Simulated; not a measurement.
# W3Al6, PBE: a self-consistent calculation at fixed positions

Program: an electronic-structure code (development build), plane waves with its own PAW datasets. The cell is strained, with displaced atoms. It was generated, and needn't be a real material.

## Input

Lengths are in Å, energies in eV and positions fractional. Keys for the starting density, mixing and convergence are left out.

```yaml
crystal:
  lattice:
    - [4.780987, -0.020887, -0.008592]
    - [-2.408582, 4.150411, 0.002949]
    - [-0.011969, -0.002166, 6.676829]
  atoms:
    - { symbol: W, position: [0.520769, 0.50662, 0.177111] }
    - { symbol: W, position: [0.986527, 0.508117, 0.832462] }
    - { symbol: W, position: [0.484869, 0.962585, 0.501368] }
    - { symbol: Al, position: [0.890191, 0.178485, 0.14611] }
    - { symbol: Al, position: [0.683036, 0.863157, 0.814383] }
    - { symbol: Al, position: [0.848245, 0.645834, 0.505252] }
    - { symbol: Al, position: [0.192898, 0.842876, 0.162692] }
    - { symbol: Al, position: [0.29769, 0.121993, 0.846145] }
    - { symbol: Al, position: [0.101707, 0.317672, 0.512326] }
kpoints:
  mp_grid: { grid: [5, 4, 3], shift: [0.0, 0.5, 0.5] }
magnetization:
  spin_polarized: false
scf:
  occupations: { method: fermi_dirac }
  lower_state_search: "off"
hamiltonian:
  pseudopotentials: { kind: paw }
  xc: pbe
basis:
  ecutwfc: 420
```

## Result

- Free energy: -34377.9879 eV per cell, -3819.7764 eV per atom (its zero depends on the PAW datasets)
- Energy extrapolated to zero smearing: -34377.8904 eV per cell
- Valence electrons: 60
- k-points at the start of the run: 30
- Spin: not polarised

Electrons near each atom are the smooth valence density's integral over a sphere (radii in Å: W 1.40, Al 1.40). The spheres may overlap, only waves up to 11 Å⁻¹ are summed, and the values aren't ionic charges.

| Atom | Electrons |
|---|---|
| W 1 | 12.45 |
| W 2 | 12.71 |
| W 3 | 12.61 |
| Al 4 | 2.60 |
| Al 5 | 2.69 |
| Al 6 | 2.75 |
| Al 7 | 2.68 |
| Al 8 | 2.62 |
| Al 9 | 2.66 |

Long-wave Fourier components of the smooth valence density, as its integral over the cell times exp(-iG·r), in electrons:

| h k l | d, Å | Re | Im |
|---|---|---|---|
| 0 0 1 | 6.677 | -0.55 | 0.24 |
| 1 -1 0 | 4.156 | -9.07 | -0.57 |
| 0 1 0 | 4.140 | -8.34 | 3.08 |
| 1 0 0 | 4.125 | -7.31 | 1.02 |
| 1 -1 -1 | 3.533 | 7.44 | 11.8 |
| 1 -1 1 | 3.524 | 7.91 | -16.1 |
| 0 1 -1 | 3.519 | -14.2 | -2.37 |
| 0 1 1 | 3.517 | -14.6 | -1.18 |
| 1 0 -1 | 3.514 | 8.15 | -12.7 |
| 1 0 1 | 3.504 | 8.15 | 14.9 |
| 0 0 2 | 3.338 | -0.80 | 0.09 |
| 1 -1 -2 | 2.606 | -7.10 | 11.1 |
| 0 1 -2 | 2.600 | 12.3 | 1.34 |
| 1 0 -2 | 2.599 | -5.29 | -10.9 |

This state isn't known to be the ground state.
